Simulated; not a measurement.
# In4Ag8Ce4, a composed functional: a self-consistent calculation at fixed positions

Program: an electronic-structure code (development build), plane waves with its own PAW datasets. The cell is a slab in vacuum. It was generated, and needn't be a real material.

## Input

Lengths are in Å, energies in eV and positions fractional. Keys for the starting density, mixing and convergence are left out.

```yaml
crystal:
  lattice:
    - [4.993066, 0.0, 0.0]
    - [2.729374, -4.390738, 0.0]
    - [0.0, 0.0, 27.314097]
  atoms:
    - { symbol: In, position: [0.187322, 0.181836, 0.134654] }
    - { symbol: In, position: [0.809949, 0.809567, 0.284888] }
    - { symbol: In, position: [0.445531, 0.498543, 0.438846] }
    - { symbol: In, position: [0.082331, 0.158279, 0.594638] }
    - { symbol: Ag, position: [0.246837, 0.196962, 0.02252] }
    - { symbol: Ag, position: [0.864251, 0.842939, 0.167938] }
    - { symbol: Ag, position: [0.516758, 0.519798, 0.32519] }
    - { symbol: Ag, position: [0.153606, 0.146495, 0.474019] }
    - { symbol: Ag, position: [0.551935, 0.518366, 0.09631] }
    - { symbol: Ag, position: [0.170381, 0.184597, 0.247909] }
    - { symbol: Ag, position: [0.812495, 0.829802, 0.407001] }
    - { symbol: Ag, position: [0.416305, 0.479321, 0.550655] }
    - { symbol: Ce, position: [0.862874, 0.855105, 0.065558] }
    - { symbol: Ce, position: [0.474447, 0.580252, 0.211324] }
    - { symbol: Ce, position: [0.104567, 0.170698, 0.353527] }
    - { symbol: Ce, position: [0.784489, 0.830294, 0.511399] }
kpoints:
  mp_grid: { grid: [4, 4, 1], shift: [0.5, 0.0, 0.0] }
magnetization:
  spin_polarized: false
scf:
  occupations: { method: gaussian, width: 0.0778 }
  lower_state_search: "off"
hamiltonian:
  pseudopotentials: { kind: paw }
  xc: { exchange: slater, correlation: pbe }
basis:
  ecutwfc: 420
```

## Result

- Free energy: -106169.4724 eV per cell, -6635.5920 eV per atom (its zero depends on the PAW datasets)
- Energy extrapolated to zero smearing: -106169.4216 eV per cell
- Valence electrons: 252
- k-points at the start of the run: 8
- Spin: not polarised

Electrons near each atom are the smooth valence density's integral over a sphere (radii in Å: In 1.40, Ag 1.40, Ce 1.40). The spheres may overlap, only waves up to 11 Å⁻¹ are summed, and the values aren't ionic charges.

| Atom | Electrons |
|---|---|
| In 1 | 11.44 |
| In 2 | 11.47 |
| In 3 | 11.42 |
| In 4 | 11.27 |
| Ag 5 | 17.98 |
| Ag 6 | 18.12 |
| Ag 7 | 18.16 |
| Ag 8 | 18.05 |
| Ag 9 | 18.07 |
| Ag 10 | 18.14 |
| Ag 11 | 18.06 |
| Ag 12 | 18.02 |
| Ce 13 | 9.31 |
| Ce 14 | 9.31 |
| Ce 15 | 9.33 |
| Ce 16 | 9.31 |

Long-wave Fourier components of the smooth valence density, as its integral over the cell times exp(-iG·r), in electrons:

| h k l | d, Å | Re | Im |
|---|---|---|---|
| 0 0 1 | 27.314 | -39.3 | -118 |
| 0 0 2 | 13.657 | 31.9 | -26.3 |
| 0 0 3 | 9.105 | -21.1 | -15.6 |
| 0 0 4 | 6.829 | 6.15 | -26.5 |
| 0 0 5 | 5.463 | -4.00 | -5.32 |
| 0 0 6 | 4.552 | -8.88 | 0.95 |
| 1 1 0 | 4.438 | -6.51 | -10.6 |
| 0 1 0 | 4.391 | -1.32 | -11.8 |
| 1 1 1 | 4.380 | -19.5 | 4.68 |
| 1 1 -1 | 4.380 | -12.6 | -9.34 |
| 0 1 1 | 4.335 | 16.9 | -2.85 |
| 0 1 -1 | 4.335 | -4.51 | -2.02 |
| 1 0 0 | 4.240 | 0.41 | -17.9 |
| 1 1 2 | 4.221 | -5.25 | 0.73 |

This state isn't known to be the ground state.
